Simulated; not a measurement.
# V2As2, PBE +U: a self-consistent calculation at fixed positions

Program: an electronic-structure code (development build), plane waves with its own PAW datasets. The cell is a known structure type with other elements put in, at an estimated volume. It was generated, and needn't be a real material.

## Input

Lengths are in Å, energies in eV and positions fractional. Keys for the starting density, mixing and convergence are left out.

```yaml
crystal:
  lattice:
    - [5.23532443, 2.61766221, 2.61766221]
    - [2.61766221, 5.23532443, 2.61766221]
    - [2.61766221, 2.61766221, 5.23532443]
  symmetry: { detect: false, time_reversal: true }
  atoms:
    - { symbol: V, position: [0.0, 0.0, 0.0], spin: 2.0 }
    - { symbol: V, position: [0.5, 0.5, 0.5], spin: -2.0 }
    - { symbol: As, position: [0.25, 0.25, 0.25] }
    - { symbol: As, position: [0.75, 0.75, 0.75] }
kpoints:
  mp_grid: { grid: [6, 6, 6], shift: [0.5, 0.5, 0.5] }
magnetization:
  spin_polarized: true
scf:
  occupations: { method: fermi_dirac, width: 0.0878 }
  lower_state_search: "off"
hamiltonian:
  pseudopotentials: { kind: paw }
  xc: pbe
  hubbard:
    projectors: all-electron-ortho-atomic
    sites: [{ l: d, u_eff: 2.7, site: 0 }, { l: d, u_eff: 2.7, site: 1 }]
basis:
  ecutwfc: 420
```

## Result

- Free energy: -15533.6450 eV per cell, -3883.4112 eV per atom (its zero depends on the PAW datasets)
- Energy extrapolated to zero smearing: -15533.6297 eV per cell
- Valence electrons: 56
- k-points at the start of the run: 108
- Spin: collinear
- Total spin moment of the cell: about 0.0 μB

Electrons near each atom are the smooth valence density's integral over a sphere (radii in Å: V 1.40, As 1.40). The spheres may overlap, only waves up to 11 Å⁻¹ are summed, and the values aren't ionic charges. The spin moments are the program's own, from other spheres that don't overlap.

| Atom | Electrons | Spin moment, μB |
|---|---|---|
| V 1 | 12.01 | 2.19 |
| V 2 | 12.00 | -2.15 |
| As 3 | 14.33 | 0.00 |
| As 4 | 14.33 | 0.00 |

Long-wave Fourier components of the smooth valence density, as the integral over the cell of the density times exp(-iG·r), in electrons:

| h k l | d, Å | Re | Im |
|---|---|---|---|
| 1 0 0 | 3.157 | -0.03 | 0.00 |
| 0 1 0 | 3.157 | 0.03 | 0.00 |
| 0 1 1 | 3.023 | -3.58 | 0.00 |
| 1 0 1 | 3.023 | -3.56 | 0.00 |
| 1 1 0 | 3.023 | -3.55 | 0.00 |
| 2 2 2 | 3.023 | -3.57 | 0.00 |
| 1 1 2 | 2.618 | 33.2 | 0.00 |
| 1 2 1 | 2.618 | 33.1 | 0.00 |
| 2 1 1 | 2.618 | 33.1 | 0.00 |
| 1 2 2 | 2.402 | 0.04 | 0.00 |
| 2 1 2 | 2.402 | -0.03 | 0.00 |
| 2 3 2 | 2.015 | 0.13 | 0.00 |
| 3 2 2 | 2.015 | -0.11 | 0.00 |
| 0 1 -1 | 1.851 | 23.7 | 0.00 |

This state isn't known to be the ground state.
